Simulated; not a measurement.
# Te4Pd2O10, PBE: a self-consistent calculation at fixed positions

Program: an electronic-structure code (development build), plane waves with its own PAW datasets. The cell is a known structure type with other elements put in, then strained and with its atoms displaced. It was generated, and needn't be a real material.

## Input

Lengths are in Å, energies in eV and positions fractional. Keys for the starting density, mixing and convergence are left out.

```yaml
crystal:
  lattice:
    - [-0.079441, 5.981836, -0.138577]
    - [6.316961, -3.078215, -0.074709]
    - [2.439387, 0.139392, -7.247838]
  atoms:
    - { symbol: Te, position: [0.446243, 0.727114, 0.32322] }
    - { symbol: Te, position: [0.72659, 0.279516, 0.180132] }
    - { symbol: Te, position: [0.547589, 0.284176, 0.673316] }
    - { symbol: Te, position: [0.269025, 0.722971, 0.82031] }
    - { symbol: Pd, position: [0.993568, 0.991218, 0.501846] }
    - { symbol: Pd, position: [0.004417, 0.004468, 0.003738] }
    - { symbol: O, position: [0.651345, 0.744013, 0.509685] }
    - { symbol: O, position: [0.903408, 0.262898, 0.99481] }
    - { symbol: O, position: [0.362838, 0.252655, 0.498374] }
    - { symbol: O, position: [0.090415, 0.7312, 0.00684] }
    - { symbol: O, position: [0.439731, 0.995797, 0.248725] }
    - { symbol: O, position: [0.553306, 0.998033, 0.748952] }
    - { symbol: O, position: [0.652737, 0.742253, 0.129959] }
    - { symbol: O, position: [0.89893, 0.250667, 0.373596] }
    - { symbol: O, position: [0.346267, 0.246855, 0.872683] }
    - { symbol: O, position: [0.102061, 0.749362, 0.63056] }
kpoints:
  mp_grid: { grid: [4, 3, 3], shift: [0.5, 0.0, 0.0] }
magnetization:
  spin_polarized: false
scf:
  occupations: { method: fermi_dirac }
  lower_state_search: "off"
hamiltonian:
  pseudopotentials: { kind: paw }
  xc: pbe
basis:
  ecutwfc: 420
```

## Result

- Free energy: -47525.5956 eV per cell, -2970.3497 eV per atom (its zero depends on the PAW datasets)
- Energy extrapolated to zero smearing: -47525.5917 eV per cell
- Valence electrons: 160
- k-points at the start of the run: 18
- Spin: not polarised

Electrons near each atom are the smooth valence density's integral over a sphere (radii in Å: Te 1.40, Pd 1.40, O 0.95). The spheres may overlap, only waves up to 11 Å⁻¹ are summed, and the values aren't ionic charges.

| Atom | Electrons |
|---|---|
| Te 1 | 14.87 |
| Te 2 | 15.02 |
| Te 3 | 15.10 |
| Te 4 | 15.28 |
| Pd 5 | 17.28 |
| Pd 6 | 17.34 |
| O 7 | 5.69 |
| O 8 | 5.75 |
| O 9 | 5.78 |
| O 10 | 5.76 |
| O 11 | 5.90 |
| O 12 | 5.86 |
| O 13 | 5.72 |
| O 14 | 5.69 |
| O 15 | 5.80 |
| O 16 | 5.75 |

Long-wave Fourier components of the smooth valence density, as its integral over the cell times exp(-iG·r), in electrons:

| h k l | d, Å | Re | Im |
|---|---|---|---|
| 0 0 1 | 7.184 | -0.77 | -0.05 |
| 0 1 0 | 5.900 | 31.6 | 0.82 |
| 0 1 1 | 5.591 | -1.03 | -1.53 |
| 1 -1 0 | 5.422 | -3.19 | -1.72 |
| 1 0 0 | 5.244 | -2.28 | -0.10 |
| 1 0 1 | 4.691 | 36.0 | -1.26 |
| 1 -1 -1 | 4.585 | -33.7 | -0.33 |
| 1 -1 1 | 4.109 | 7.30 | 1.22 |
| 0 1 -1 | 3.946 | -0.38 | -0.52 |
| 1 0 -1 | 3.892 | -6.58 | -0.99 |
| 0 1 2 | 3.676 | 7.97 | -0.68 |
| 0 0 2 | 3.592 | 9.20 | -1.84 |
| 1 -2 -1 | 3.399 | 21.2 | 1.12 |
| 1 -2 0 | 3.349 | 41.9 | 1.18 |

This state isn't known to be the ground state.
